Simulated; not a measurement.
# Pt4Al2, a composed functional: a self-consistent calculation at fixed positions

Program: an electronic-structure code (development build), plane waves with its own PAW datasets. The cell is disordered. It was generated, and needn't be a real material.

## Input

Lengths are in Å, energies in eV and positions fractional. Keys for the starting density, mixing and convergence are left out.

```yaml
crystal:
  lattice:
    - [4.185055, 0.485965, 0.904138]
    - [-0.18925, 4.877627, -0.411448]
    - [0.093369, 0.168229, 4.6654]
  atoms:
    - { symbol: Pt, position: [0.731719, 0.184121, 0.349295] }
    - { symbol: Pt, position: [0.935298, 0.329564, 0.812104] }
    - { symbol: Pt, position: [0.252981, 0.441068, 0.207437] }
    - { symbol: Pt, position: [0.660454, 0.776582, 0.685857] }
    - { symbol: Al, position: [0.235381, 0.922402, 0.424847] }
    - { symbol: Al, position: [0.087204, 0.862742, 0.957515] }
kpoints:
  mp_grid: { grid: [4, 4, 4], shift: [0.5, 0.0, 0.0] }
magnetization:
  spin_polarized: false
scf:
  occupations: { method: fermi_dirac, width: 0.0451 }
  lower_state_search: "off"
hamiltonian:
  pseudopotentials: { kind: paw }
  xc: { exchange: { rpbe: 0.11, rpw86: 0.89 }, correlation: lyp }
basis:
  ecutwfc: 420
```

## Result

- Free energy: -51416.6561 eV per cell, -8569.4427 eV per atom (its zero depends on the PAW datasets)
- Energy extrapolated to zero smearing: -51416.6433 eV per cell
- Valence electrons: 78
- k-points at the start of the run: 32
- Spin: not polarised

Electrons near each atom are the smooth valence density's integral over a sphere (radii in Å: Pt 1.40, Al 1.40). The spheres may overlap, only waves up to 11 Å⁻¹ are summed, and the values aren't ionic charges.

| Atom | Electrons |
|---|---|
| Pt 1 | 17.36 |
| Pt 2 | 17.22 |
| Pt 3 | 17.15 |
| Pt 4 | 17.19 |
| Al 5 | 2.74 |
| Al 6 | 2.72 |

Long-wave Fourier components of the smooth valence density, as its integral over the cell times exp(-iG·r), in electrons:

| h k l | d, Å | Re | Im |
|---|---|---|---|
| 0 1 0 | 4.881 | -9.86 | -15.1 |
| 0 0 1 | 4.531 | -4.60 | 0.74 |
| 1 0 0 | 4.180 | 4.63 | 15.0 |
| 1 0 1 | 3.515 | -8.01 | -6.38 |
| 0 1 -1 | 3.432 | 5.34 | -6.45 |
| 1 1 0 | 3.292 | -4.75 | 0.40 |
| 0 1 1 | 3.220 | -22.2 | 0.07 |
| 1 -1 0 | 3.070 | -7.01 | 26.8 |
| 1 1 1 | 2.865 | 24.2 | -16.0 |
| 1 -1 1 | 2.839 | 0.26 | 4.35 |
| 1 0 -1 | 2.764 | 19.5 | -14.8 |
| 1 1 -1 | 2.498 | -25.3 | 9.39 |
| 0 2 0 | 2.440 | -12.1 | 9.72 |
| 1 -1 -1 | 2.321 | 0.91 | -2.61 |

This state isn't known to be the ground state.
